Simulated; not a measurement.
# Br2Cd2La2, r2SCAN: a self-consistent calculation at fixed positions

Program: an electronic-structure code (development build), plane waves with its own PAW datasets. The cell is a known structure type with other elements put in, at an estimated volume. It was generated, and needn't be a real material.

## Input

Lengths are in Å, energies in eV and positions fractional. Keys for the starting density, mixing and convergence are left out.

```yaml
crystal:
  lattice:
    - [4.590604, 0.0, 0.0]
    - [0.0, 4.590604, 0.0]
    - [0.0, 0.0, 7.669626]
  atoms:
    - { symbol: Br, position: [0.0, 0.5, 0.635] }
    - { symbol: Br, position: [0.5, 0.0, 0.365] }
    - { symbol: Cd, position: [0.0, 0.0, 0.0] }
    - { symbol: Cd, position: [0.5, 0.5, 0.0] }
    - { symbol: La, position: [0.0, 0.5, 0.178] }
    - { symbol: La, position: [0.5, 0.0, 0.822] }
kpoints:
  mp_grid: { grid: [4, 4, 3], shift: [0.0, 0.0, 0.5] }
magnetization:
  spin_polarized: false
scf:
  occupations: { method: fermi_dirac }
  lower_state_search: "off"
hamiltonian:
  pseudopotentials: { kind: paw }
  xc: r2scan
basis:
  ecutwfc: 500
```

## Result

- Free energy: -34650.8611 eV per cell, -5775.1435 eV per atom (its zero depends on the PAW datasets)
- Energy extrapolated to zero smearing: -34650.7930 eV per cell
- Valence electrons: 76
- k-points at the start of the run: 12
- Spin: not polarised

Electrons near each atom are the smooth valence density's integral over a sphere (radii in Å: Br 1.40, Cd 1.40, La 1.40). The spheres may overlap, only waves up to 11 Å⁻¹ are summed, and the values aren't ionic charges.

| Atom | Electrons |
|---|---|
| Br 1 | 6.06 |
| Br 2 | 6.06 |
| Cd 3 | 19.33 |
| Cd 4 | 19.33 |
| La 5 | 8.49 |
| La 6 | 8.49 |

Long-wave Fourier components of the smooth valence density, as its integral over the cell times exp(-iG·r), in electrons:

| h k l | d, Å | Re | Im |
|---|---|---|---|
| 0 0 1 | 7.670 | 37.2 | 0.00 |
| 0 1 1 | 3.939 | 0.00 | 4.04 |
| 0 1 -1 | 3.939 | 0.00 | -4.04 |
| 1 0 1 | 3.939 | 0.00 | -4.04 |
| 1 0 -1 | 3.939 | 0.00 | 4.04 |
| 0 0 2 | 3.835 | 23.4 | 0.00 |
| 1 1 0 | 3.246 | 12.6 | 0.00 |
| 1 -1 0 | 3.246 | 12.6 | 0.00 |
| 1 1 1 | 2.989 | 27.1 | 0.00 |
| 1 1 -1 | 2.989 | 27.1 | 0.00 |
| 1 -1 1 | 2.989 | 27.1 | 0.00 |
| 1 -1 -1 | 2.989 | 27.1 | 0.00 |
| 0 1 2 | 2.943 | 0.00 | 11.7 |
| 0 1 -2 | 2.943 | 0.00 | -11.7 |

This state isn't known to be the ground state.
